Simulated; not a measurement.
# Ba3Sb2Al2, a composed functional: a self-consistent calculation at fixed positions

Program: an electronic-structure code (development build), plane waves with its own PAW datasets. The cell is a known structure type with other elements put in, at an estimated volume. It was generated, and needn't be a real material.

## Input

Lengths are in Å, energies in eV and positions fractional. Keys for the starting density, mixing and convergence are left out.

```yaml
crystal:
  lattice:
    - [0.0, 0.0, 5.255264]
    - [4.348185, 0.0, 0.0]
    - [2.174093, 10.120598, -2.627632]
  atoms:
    - { symbol: Ba, position: [0.0, 0.5, 0.0] }
    - { symbol: Sb, position: [0.3665, 0.6335, 0.733] }
    - { symbol: Sb, position: [0.6335, 0.3665, 0.267] }
    - { symbol: Al, position: [0.4357, 0.0643, 0.8714] }
    - { symbol: Al, position: [0.5643, 0.9357, 0.1286] }
    - { symbol: Ba, position: [0.185, 0.815, 0.37] }
    - { symbol: Ba, position: [0.815, 0.185, 0.63] }
kpoints:
  mp_grid: { grid: [4, 4, 2], shift: [0.5, 0.0, 0.0] }
magnetization:
  spin_polarized: false
scf:
  occupations: { method: fermi_dirac }
  lower_state_search: "off"
hamiltonian:
  pseudopotentials: { kind: paw }
  xc:
    exchange: { pbe: { weight: 1.0, kappa: 0.954, mu: 0.2234 } }
    correlation: { pbe: { weight: 1.0, beta: 0.0641 } }
basis:
  ecutwfc: 420
```

## Result

- Free energy: -31938.8327 eV per cell, -4562.6904 eV per atom (its zero depends on the PAW datasets)
- Energy extrapolated to zero smearing: -31938.7358 eV per cell
- Valence electrons: 66
- k-points at the start of the run: 16
- Spin: not polarised

Electrons near each atom are the smooth valence density's integral over a sphere (radii in Å: Ba 1.40, Sb 1.40, Al 1.40). The spheres may overlap, only waves up to 11 Å⁻¹ are summed, and the values aren't ionic charges.

| Atom | Electrons |
|---|---|
| Ba 1 | 7.39 |
| Sb 2 | 13.28 |
| Sb 3 | 13.28 |
| Al 4 | 2.14 |
| Al 5 | 2.14 |
| Ba 6 | 7.40 |
| Ba 7 | 7.40 |

Long-wave Fourier components of the smooth valence density, as its integral over the cell times exp(-iG·r), in electrons:

| h k l | d, Å | Re | Im |
|---|---|---|---|
| 0 0 1 | 10.121 | -2.60 | 0.00 |
| 1 0 0 | 5.087 | -7.76 | 0.00 |
| 1 0 -1 | 5.087 | -7.76 | 0.00 |
| 0 0 2 | 5.060 | -18.4 | 0.00 |
| 0 1 0 | 4.251 | -13.6 | 0.00 |
| 0 1 1 | 4.251 | -13.6 | 0.00 |
| 1 0 1 | 4.146 | 12.5 | 0.00 |
| 1 0 -2 | 4.146 | 12.5 | 0.00 |
| 0 1 2 | 3.655 | 4.28 | 0.00 |
| 0 1 -1 | 3.655 | 4.28 | 0.00 |
| 0 0 3 | 3.373 | 15.8 | 0.00 |
| 1 1 0 | 3.350 | 22.1 | 0.00 |
| 1 -1 -1 | 3.350 | 22.1 | 0.00 |
| 1 0 2 | 3.207 | 20.4 | 0.00 |

This state isn't known to be the ground state.
